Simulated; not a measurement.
# ErZn4Cu, PBEsol: a self-consistent calculation at fixed positions

Program: an electronic-structure code (development build), plane waves with its own PAW datasets. The cell is a crystal's, with a point defect. It was generated, and needn't be a real material.

## Input

Lengths are in Å, energies in eV and positions fractional. Keys for the starting density, mixing and convergence are left out.

```yaml
crystal:
  lattice:
    - [2.612243, 4.538204, 0.004575]
    - [-2.583744, 4.52175, -0.006584]
    - [0.008667, -0.000901, 4.076234]
  atoms:
    - { symbol: Er, position: [0.977571, 0.019534, 0.002795] }
    - { symbol: Zn, position: [0.297892, 0.368288, 0.051483] }
    - { symbol: Zn, position: [0.648217, 0.66554, 0.023348] }
    - { symbol: Zn, position: [0.567107, 0.502314, 0.530247] }
    - { symbol: Cu, position: [0.506972, 0.044731, 0.482896] }
    - { symbol: Zn, position: [0.037307, 0.487036, 0.49479] }
kpoints:
  mp_grid: { grid: [4, 4, 5], shift: [0.5, 0.5, 0.0] }
magnetization:
  spin_polarized: false
scf:
  occupations: { method: fermi_dirac }
  lower_state_search: "off"
hamiltonian:
  pseudopotentials: { kind: paw }
  xc: pbesol
basis:
  ecutwfc: 420
```

## Result

- Free energy: -31685.5159 eV per cell, -5280.9193 eV per atom (its zero depends on the PAW datasets)
- Energy extrapolated to zero smearing: -31685.2136 eV per cell
- Valence electrons: 89
- k-points at the start of the run: 40
- Spin: not polarised

Electrons near each atom are the smooth valence density's integral over a sphere (radii in Å: Er 1.40, Zn 1.40, Cu 1.40). The spheres may overlap, only waves up to 11 Å⁻¹ are summed, and the values aren't ionic charges.

| Atom | Electrons |
|---|---|
| Er 1 | 20.02 |
| Zn 2 | 11.67 |
| Zn 3 | 11.56 |
| Zn 4 | 11.60 |
| Cu 5 | 18.69 |
| Zn 6 | 11.68 |

Long-wave Fourier components of the smooth valence density, as its integral over the cell times exp(-iG·r), in electrons:

| h k l | d, Å | Re | Im |
|---|---|---|---|
| 1 1 0 | 4.530 | -7.85 | 2.37 |
| 1 0 0 | 4.520 | -7.45 | 3.50 |
| 0 1 0 | 4.495 | 1.74 | -6.26 |
| 0 0 1 | 4.076 | 0.46 | -5.07 |
| 1 0 1 | 3.032 | 18.8 | 0.15 |
| 1 1 -1 | 3.031 | 19.5 | -7.75 |
| 1 1 1 | 3.029 | 24.4 | 1.91 |
| 0 1 -1 | 3.026 | 9.05 | 4.79 |
| 1 0 -1 | 3.022 | 23.1 | -2.08 |
| 0 1 1 | 3.014 | 6.14 | 3.50 |
| 2 1 0 | 2.618 | 28.5 | 9.65 |
| 1 2 0 | 2.604 | 17.9 | 8.54 |
| 1 -1 0 | 2.598 | 13.9 | 3.73 |
| 2 2 0 | 2.265 | 24.4 | -15.7 |

This state isn't known to be the ground state.
